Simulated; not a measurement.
# Si2Ru2La2, r2SCAN: a self-consistent calculation at fixed positions

Program: an electronic-structure code (development build), plane waves with its own PAW datasets. The cell is a known structure type with other elements put in, at an estimated volume. It was generated, and needn't be a real material.

## Input

Lengths are in Å, energies in eV and positions fractional. Keys for the starting density, mixing and convergence are left out.

```yaml
crystal:
  lattice:
    - [4.24926434, 0.0, 0.0]
    - [0.0, 4.24926434, 0.0]
    - [0.0, 0.0, 6.79191564]
  atoms:
    - { symbol: Si, position: [0.25, 0.25, 0.175] }
    - { symbol: Si, position: [0.75, 0.75, 0.825] }
    - { symbol: Ru, position: [0.75, 0.25, 0.0] }
    - { symbol: Ru, position: [0.25, 0.75, 0.0] }
    - { symbol: La, position: [0.25, 0.25, 0.679] }
    - { symbol: La, position: [0.75, 0.75, 0.321] }
kpoints:
  mp_grid: { grid: [4, 4, 3], shift: [0.5, 0.5, 0.0] }
magnetization:
  spin_polarized: false
scf:
  occupations: { method: fermi_dirac }
  lower_state_search: "off"
hamiltonian:
  pseudopotentials: { kind: paw }
  xc: r2scan
basis:
  ecutwfc: 500
```

## Result

- Free energy: -25593.9412 eV per cell, -4265.6569 eV per atom (its zero depends on the PAW datasets)
- Energy extrapolated to zero smearing: -25593.8837 eV per cell
- Valence electrons: 62
- k-points at the start of the run: 6
- Spin: not polarised

Electrons near each atom are the smooth valence density's integral over a sphere (radii in Å: Si 1.40, Ru 1.40, La 1.40). The spheres may overlap, only waves up to 11 Å⁻¹ are summed, and the values aren't ionic charges.

| Atom | Electrons |
|---|---|
| Si 1 | 3.81 |
| Si 2 | 3.81 |
| Ru 3 | 15.49 |
| Ru 4 | 15.49 |
| La 5 | 8.31 |
| La 6 | 8.31 |

Long-wave Fourier components of the smooth valence density, as its integral over the cell times exp(-iG·r), in electrons:

| h k l | d, Å | Re | Im |
|---|---|---|---|
| 0 0 1 | 6.792 | 24.3 | 0.00 |
| 0 1 1 | 3.602 | 6.47 | 0.00 |
| 0 1 -1 | 3.602 | -6.47 | 0.00 |
| 1 0 1 | 3.602 | 6.47 | 0.00 |
| 1 0 -1 | 3.602 | -6.47 | 0.00 |
| 0 0 2 | 3.396 | 13.3 | 0.00 |
| 1 1 0 | 3.005 | 9.19 | 0.00 |
| 1 -1 0 | 3.005 | -9.19 | 0.00 |
| 1 1 1 | 2.748 | 20.0 | 0.00 |
| 1 1 -1 | 2.748 | 20.0 | 0.00 |
| 1 -1 1 | 2.748 | -20.0 | 0.00 |
| 1 -1 -1 | 2.748 | -20.0 | 0.00 |
| 0 1 2 | 2.653 | -5.92 | 0.00 |
| 0 1 -2 | 2.653 | 5.92 | 0.00 |

This state isn't known to be the ground state.
